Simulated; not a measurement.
# Ti3Ag, PBE: a self-consistent calculation at fixed positions

Program: an electronic-structure code (development build), plane waves with its own PAW datasets. The cell is a crystal's, with a point defect. It was generated, and needn't be a real material.

## Input

Lengths are in Å, energies in eV and positions fractional. Keys for the starting density, mixing and convergence are left out.

```yaml
crystal:
  lattice:
    - [4.214854, 0.001996, 0.065825]
    - [0.001996, 4.210784, 0.020291]
    - [0.062099, 0.019143, 4.071841]
  atoms:
    - { symbol: Ti, position: [0.044964, 0.541667, 0.480345] }
    - { symbol: Ag, position: [0.478956, 0.997111, 0.495322] }
    - { symbol: Ti, position: [0.957553, 0.005139, 0.981468] }
    - { symbol: Ti, position: [0.50898, 0.429959, 0.993898] }
kpoints:
  mp_grid: { grid: [4, 4, 5], shift: [0.5, 0.5, 0.0] }
magnetization:
  spin_polarized: false
scf:
  occupations: { method: fermi_dirac }
  lower_state_search: "off"
hamiltonian:
  pseudopotentials: { kind: paw }
  xc: pbe
basis:
  ecutwfc: 420
```

## Result

- Free energy: -15088.8148 eV per cell, -3772.2037 eV per atom (its zero depends on the PAW datasets)
- Energy extrapolated to zero smearing: -15088.7105 eV per cell
- Valence electrons: 55
- k-points at the start of the run: 40
- Spin: not polarised

Electrons near each atom are the smooth valence density's integral over a sphere (radii in Å: Ti 1.40, Ag 1.40). The spheres may overlap, only waves up to 11 Å⁻¹ are summed, and the values aren't ionic charges.

| Atom | Electrons |
|---|---|
| Ti 1 | 10.81 |
| Ag 2 | 18.29 |
| Ti 3 | 10.84 |
| Ti 4 | 10.85 |

Long-wave Fourier components of the smooth valence density, as its integral over the cell times exp(-iG·r), in electrons:

| h k l | d, Å | Re | Im |
|---|---|---|---|
| 1 0 0 | 4.213 | -6.69 | -1.63 |
| 0 1 0 | 4.211 | 7.32 | -1.56 |
| 0 0 1 | 4.070 | -6.08 | -0.17 |
| 1 1 0 | 2.979 | -4.87 | 6.21 |
| 1 -1 0 | 2.977 | -6.47 | -2.58 |
| 1 0 1 | 2.974 | 4.74 | 5.98 |
| 0 1 1 | 2.941 | -4.58 | -4.26 |
| 0 1 -1 | 2.913 | -5.31 | -6.35 |
| 1 0 -1 | 2.883 | 5.71 | 5.74 |
| 1 1 1 | 2.438 | 26.9 | 3.95 |
| 1 -1 1 | 2.421 | 27.0 | 1.86 |
| 1 -1 -1 | 2.386 | 26.8 | -1.89 |
| 1 1 -1 | 2.372 | 26.0 | 0.28 |
| 2 0 0 | 2.107 | 22.4 | 1.61 |

This state isn't known to be the ground state.
